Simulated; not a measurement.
# Ag2La2Sb4, a composed functional: a self-consistent calculation at fixed positions

Program: an electronic-structure code (development build), plane waves with its own PAW datasets. The cell matches entry 1509437 of the Crystallography Open Database, at 1.013 times its volume per atom.

## Input

Lengths are in Å, energies in eV and positions fractional. Keys for the starting density, mixing and convergence are left out.

```yaml
crystal:
  lattice:
    - [4.377163, 0.0, 0.0]
    - [0.0, 4.377163, 0.0]
    - [0.0, 0.0, 10.831948]
  atoms:
    - { symbol: Ag, position: [0.75, 0.25, 0.0] }
    - { symbol: Ag, position: [0.25, 0.75, 0.0] }
    - { symbol: La, position: [0.25, 0.25, 0.7651] }
    - { symbol: La, position: [0.75, 0.75, 0.2349] }
    - { symbol: Sb, position: [0.25, 0.25, 0.322] }
    - { symbol: Sb, position: [0.75, 0.75, 0.678] }
    - { symbol: Sb, position: [0.75, 0.25, 0.5] }
    - { symbol: Sb, position: [0.25, 0.75, 0.5] }
kpoints:
  mp_grid: { grid: [4, 4, 2], shift: [0.5, 0.5, 0.0] }
magnetization:
  spin_polarized: false
scf:
  occupations: { method: methfessel_paxton, width: 0.0182 }
  lower_state_search: "off"
hamiltonian:
  pseudopotentials: { kind: paw }
  xc: { exchange: { rpbe: 0.5, pbe: 0.5 }, correlation: pbe }
basis:
  ecutwfc: 420
```

## Result

- Free energy: -53653.8263 eV per cell, -6706.7283 eV per atom (its zero depends on the PAW datasets)
- Energy extrapolated to zero smearing: -53653.8257 eV per cell
- Valence electrons: 120
- k-points at the start of the run: 6
- Spin: not polarised

Electrons near each atom are the smooth valence density's integral over a sphere (radii in Å: Ag 1.40, La 1.40, Sb 1.40). The spheres may overlap, only waves up to 11 Å⁻¹ are summed, and the values aren't ionic charges.

| Atom | Electrons |
|---|---|
| Ag 1 | 17.95 |
| Ag 2 | 17.95 |
| La 3 | 8.24 |
| La 4 | 8.24 |
| Sb 5 | 13.30 |
| Sb 6 | 13.30 |
| Sb 7 | 13.23 |
| Sb 8 | 13.23 |

Long-wave Fourier components of the smooth valence density, as its integral over the cell times exp(-iG·r), in electrons:

| h k l | d, Å | Re | Im |
|---|---|---|---|
| 0 0 1 | 10.832 | -2.37 | 0.00 |
| 0 0 2 | 5.416 | 27.3 | 0.00 |
| 0 1 1 | 4.058 | -7.78 | 0.00 |
| 0 1 -1 | 4.058 | 7.78 | 0.00 |
| 1 0 1 | 4.058 | -7.78 | 0.00 |
| 1 0 -1 | 4.058 | 7.78 | 0.00 |
| 0 0 3 | 3.611 | 25.3 | 0.00 |
| 0 1 2 | 3.404 | 17.1 | 0.00 |
| 0 1 -2 | 3.404 | -17.1 | 0.00 |
| 1 0 2 | 3.404 | 17.1 | 0.00 |
| 1 0 -2 | 3.404 | -17.1 | 0.00 |
| 1 1 0 | 3.095 | 17.5 | 0.00 |
| 1 -1 0 | 3.095 | -17.5 | 0.00 |
| 1 1 1 | 2.976 | 14.4 | 0.00 |

This state isn't known to be the ground state.
